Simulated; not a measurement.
# Cd4As6Br2Sb, a composed functional: a self-consistent calculation at fixed positions

Program: an electronic-structure code (development build), plane waves with its own PAW datasets. The cell is a crystal's, with a point defect. It was generated, and needn't be a real material.

## Input

Lengths are in Å, energies in eV and positions fractional. Keys for the starting density, mixing and convergence are left out.

```yaml
crystal:
  lattice:
    - [4.40222, 5.005256, 0.009429]
    - [4.405005, -5.007709, -0.005106]
    - [1.659381, -0.012564, -8.38679]
  atoms:
    - { symbol: Cd, position: [0.149447, 0.843428, 0.997598] }
    - { symbol: Cd, position: [0.83949, 0.150314, 0.499231] }
    - { symbol: Cd, position: [0.641801, 0.360133, 0.917013] }
    - { symbol: Cd, position: [0.352176, 0.64783, 0.413403] }
    - { symbol: As, position: [0.170962, 0.075408, 0.682111] }
    - { symbol: As, position: [0.082008, 0.169693, 0.17795] }
    - { symbol: As, position: [0.034261, 0.462964, 0.965283] }
    - { symbol: As, position: [0.450346, 0.034648, 0.463226] }
    - { symbol: As, position: [0.422309, 0.321672, 0.241151] }
    - { symbol: As, position: [0.318355, 0.423441, 0.746865] }
    - { symbol: Br, position: [0.62005, 0.885732, 0.964812] }
    - { symbol: Br, position: [0.880584, 0.621102, 0.464265] }
    - { symbol: Sb, position: [0.831872, 0.581659, 0.161329] }
kpoints:
  mp_grid: { grid: [3, 3, 2], shift: [0.0, 0.0, 0.0] }
magnetization:
  spin_polarized: false
scf:
  occupations: { method: fermi_dirac, width: 0.0388 }
  lower_state_search: "off"
hamiltonian:
  pseudopotentials: { kind: paw }
  xc: { exchange: b88, correlation: pbe }
basis:
  ecutwfc: 420
```

## Result

- Free energy: -74387.7947 eV per cell, -5722.1381 eV per atom (its zero depends on the PAW datasets)
- Energy extrapolated to zero smearing: -74387.7799 eV per cell
- Valence electrons: 199
- k-points at the start of the run: 10
- Spin: not polarised

Electrons near each atom are the smooth valence density's integral over a sphere (radii in Å: Cd 1.40, As 1.40, Br 1.40, Sb 1.40). The spheres may overlap, only waves up to 11 Å⁻¹ are summed, and the values aren't ionic charges.

| Atom | Electrons |
|---|---|
| Cd 1 | 18.74 |
| Cd 2 | 18.59 |
| Cd 3 | 18.65 |
| Cd 4 | 18.62 |
| As 5 | 13.89 |
| As 6 | 13.90 |
| As 7 | 14.34 |
| As 8 | 13.98 |
| As 9 | 13.96 |
| As 10 | 13.88 |
| Br 11 | 6.01 |
| Br 12 | 6.06 |
| Sb 13 | 13.26 |

Long-wave Fourier components of the smooth valence density, as its integral over the cell times exp(-iG·r), in electrons:

| h k l | d, Å | Re | Im |
|---|---|---|---|
| 0 0 1 | 8.388 | 8.41 | -11.9 |
| 1 0 0 | 6.542 | 5.49 | -24.7 |
| 0 1 0 | 6.542 | -12.1 | -27.4 |
| 0 1 1 | 5.575 | -17.8 | 9.15 |
| 1 0 1 | 5.563 | 28.0 | 3.92 |
| 1 -1 0 | 5.006 | -1.91 | -13.6 |
| 1 0 -1 | 4.830 | 16.5 | 3.14 |
| 0 1 -1 | 4.823 | -33.2 | 0.77 |
| 1 1 0 | 4.320 | 20.8 | -5.34 |
| 1 -1 -1 | 4.304 | 2.14 | -38.5 |
| 1 -1 1 | 4.293 | 1.19 | -37.8 |
| 0 0 2 | 4.194 | 33.2 | 12.6 |
| 1 1 1 | 4.185 | -10.0 | 5.85 |
| 0 1 2 | 3.796 | 7.66 | 4.44 |

This state isn't known to be the ground state.
